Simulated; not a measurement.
# Cl6Ir2ReO6HoSr2, PBE: a self-consistent calculation at fixed positions

Program: an electronic-structure code (development build), plane waves with its own PAW datasets. The cell is a stack of two films. It was generated, and needn't be a real material.

## Input

Lengths are in Å, energies in eV and positions fractional. Keys for the starting density, mixing and convergence are left out.

```yaml
crystal:
  lattice:
    - [5.99516, 0.017358, 0.013849]
    - [2.968388, -5.113733, -0.025108]
    - [0.025336, 0.067705, 10.942548]
  atoms:
    - { symbol: Cl, position: [0.933208, 0.628004, 0.407405] }
    - { symbol: Cl, position: [0.942747, 0.97879, 0.149483] }
    - { symbol: Cl, position: [0.620769, 0.63398, 0.153291] }
    - { symbol: Cl, position: [0.606946, 0.315435, 0.393721] }
    - { symbol: Ir, position: [0.913463, 0.309673, 0.277042] }
    - { symbol: Ir, position: [0.593017, 0.002892, 0.260712] }
    - { symbol: Cl, position: [0.245272, 0.324952, 0.148188] }
    - { symbol: Cl, position: [0.270481, 0.985712, 0.385102] }
    - { symbol: Re, position: [0.951584, 0.267539, 0.832018] }
    - { symbol: O, position: [0.142337, 0.417917, 0.725729] }
    - { symbol: O, position: [0.312286, 0.103215, 0.933113] }
    - { symbol: O, position: [0.779658, 0.087901, 0.935367] }
    - { symbol: O, position: [0.62606, 0.445875, 0.733194] }
    - { symbol: O, position: [0.78823, 0.602598, 0.932689] }
    - { symbol: O, position: [0.118519, 0.928089, 0.727368] }
    - { symbol: Ho, position: [0.316094, 0.579067, 0.61985] }
    - { symbol: Sr, position: [0.3108, 0.594307, 0.938277] }
    - { symbol: Sr, position: [0.617807, 0.954466, 0.71258] }
kpoints:
  mp_grid: { grid: [4, 4, 2], shift: [0.0, 0.5, 0.0] }
magnetization:
  spin_polarized: false
scf:
  occupations: { method: fermi_dirac }
  lower_state_search: "off"
hamiltonian:
  pseudopotentials: { kind: paw }
  xc: pbe
basis:
  ecutwfc: 420
```

## Result

- Free energy: -63032.2571 eV per cell, -3501.7921 eV per atom (its zero depends on the PAW datasets)
- Energy extrapolated to zero smearing: -63031.8017 eV per cell
- Valence electrons: 168
- k-points at the start of the run: 16
- Spin: not polarised

Electrons near each atom are the smooth valence density's integral over a sphere (radii in Å: Cl 1.28, Ir 1.40, Re 1.40, O 0.95, Ho 1.40, Sr 1.40). The spheres may overlap, only waves up to 11 Å⁻¹ are summed, and the values aren't ionic charges.

| Atom | Electrons |
|---|---|
| Cl 1 | 6.24 |
| Cl 2 | 6.33 |
| Cl 3 | 6.33 |
| Cl 4 | 6.44 |
| Ir 5 | 16.20 |
| Ir 6 | 15.96 |
| Cl 7 | 6.28 |
| Cl 8 | 6.30 |
| Re 9 | 13.51 |
| O 10 | 5.65 |
| O 11 | 5.45 |
| O 12 | 5.46 |
| O 13 | 5.71 |
| O 14 | 5.50 |
| O 15 | 5.65 |
| Ho 16 | 19.35 |
| Sr 17 | 7.94 |
| Sr 18 | 7.92 |

Long-wave Fourier components of the smooth valence density, as its integral over the cell times exp(-iG·r), in electrons:

| h k l | d, Å | Re | Im |
|---|---|---|---|
| 0 0 1 | 10.942 | 4.82 | 2.77 |
| 0 0 2 | 5.471 | -39.8 | 9.36 |
| 1 0 0 | 5.193 | 1.69 | 2.34 |
| 1 1 0 | 5.155 | 5.54 | -4.93 |
| 0 1 0 | 5.122 | -8.61 | -16.1 |
| 1 0 1 | 4.710 | 29.5 | 11.5 |
| 1 0 -1 | 4.673 | -13.8 | 8.27 |
| 1 1 -1 | 4.668 | -0.89 | -29.0 |
| 0 1 -1 | 4.661 | 17.7 | 9.82 |
| 1 1 1 | 4.659 | -12.4 | 8.98 |
| 0 1 1 | 4.617 | -0.03 | -26.6 |
| 1 0 2 | 3.786 | -24.2 | -0.05 |
| 0 1 -2 | 3.762 | -29.3 | 5.41 |
| 1 1 -2 | 3.756 | -14.2 | 21.3 |

This state isn't known to be the ground state.
